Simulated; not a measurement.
# HgMn3N, PBE with spin-orbit coupling: a self-consistent calculation at fixed positions

Program: an electronic-structure code (development build), plane waves with its own PAW datasets. The cell is a known structure type with other elements put in, at an estimated volume. It was generated, and needn't be a real material.

## Input

Lengths are in Å, energies in eV and positions fractional. Keys for the starting density, mixing and convergence are left out.

```yaml
crystal:
  lattice:
    - [4.178719, 0.0, 0.0]
    - [0.0, 4.178719, 0.0]
    - [0.0, 0.0, 4.178719]
  atoms:
    - { symbol: Hg, position: [0.0, 0.0, 0.0] }
    - { symbol: Mn, position: [0.0, 0.5, 0.5] }
    - { symbol: Mn, position: [0.5, 0.0, 0.5] }
    - { symbol: Mn, position: [0.5, 0.5, 0.0] }
    - { symbol: "N", position: [0.5, 0.5, 0.5] }
kpoints:
  mp_grid: { grid: [4, 4, 4], shift: [0.5, 0.5, 0.5] }
magnetization:
  noncollinear: true
  spin_orbit: true
scf:
  occupations: { method: fermi_dirac, width: 0.0337 }
hamiltonian:
  pseudopotentials: { kind: paw_fr }
  xc: pbe
basis:
  ecutwfc: 420
```

## Result

- Free energy: -25932.5482 eV per cell, -5186.5096 eV per atom (its zero depends on the PAW datasets)
- Energy extrapolated to zero smearing: -25932.5272 eV per cell
- Valence electrons: 70
- k-points at the start of the run: 4
- Spin: spinor wavefunctions, with every site's spin moment under 0.01 μB

Electrons near each atom are the smooth valence density's integral over a sphere (radii in Å: Hg 1.40, Mn 1.40, N 1.02). The spheres may overlap, only waves up to 11 Å⁻¹ are summed, and the values aren't ionic charges.

| Atom | Electrons |
|---|---|
| Hg 1 | 18.64 |
| Mn 2 | 14.38 |
| Mn 3 | 14.38 |
| Mn 4 | 14.38 |
| N 5 | 4.85 |

Long-wave Fourier components of the smooth valence density, as its integral over the cell times exp(-iG·r), in electrons:

| h k l | d, Å | Re | Im |
|---|---|---|---|
| 0 0 1 | 4.179 | -0.74 | 0.00 |
| 0 1 0 | 4.179 | -0.74 | 0.00 |
| 1 0 0 | 4.179 | -0.74 | 0.00 |
| 0 1 1 | 2.955 | 5.29 | 0.00 |
| 0 1 -1 | 2.955 | 5.29 | 0.00 |
| 1 0 1 | 2.955 | 5.29 | 0.00 |
| 1 0 -1 | 2.955 | 5.29 | 0.00 |
| 1 1 0 | 2.955 | 5.29 | 0.00 |
| 1 -1 0 | 2.955 | 5.29 | 0.00 |
| 1 1 1 | 2.413 | 33.9 | 0.00 |
| 1 1 -1 | 2.413 | 33.9 | 0.00 |
| 1 -1 1 | 2.413 | 33.9 | 0.00 |
| 1 -1 -1 | 2.413 | 33.9 | 0.00 |
| 0 0 2 | 2.089 | 33.9 | 0.00 |

A later search on this cell and these settings reached a state 559 meV per atom lower, so the state above isn't the ground state.
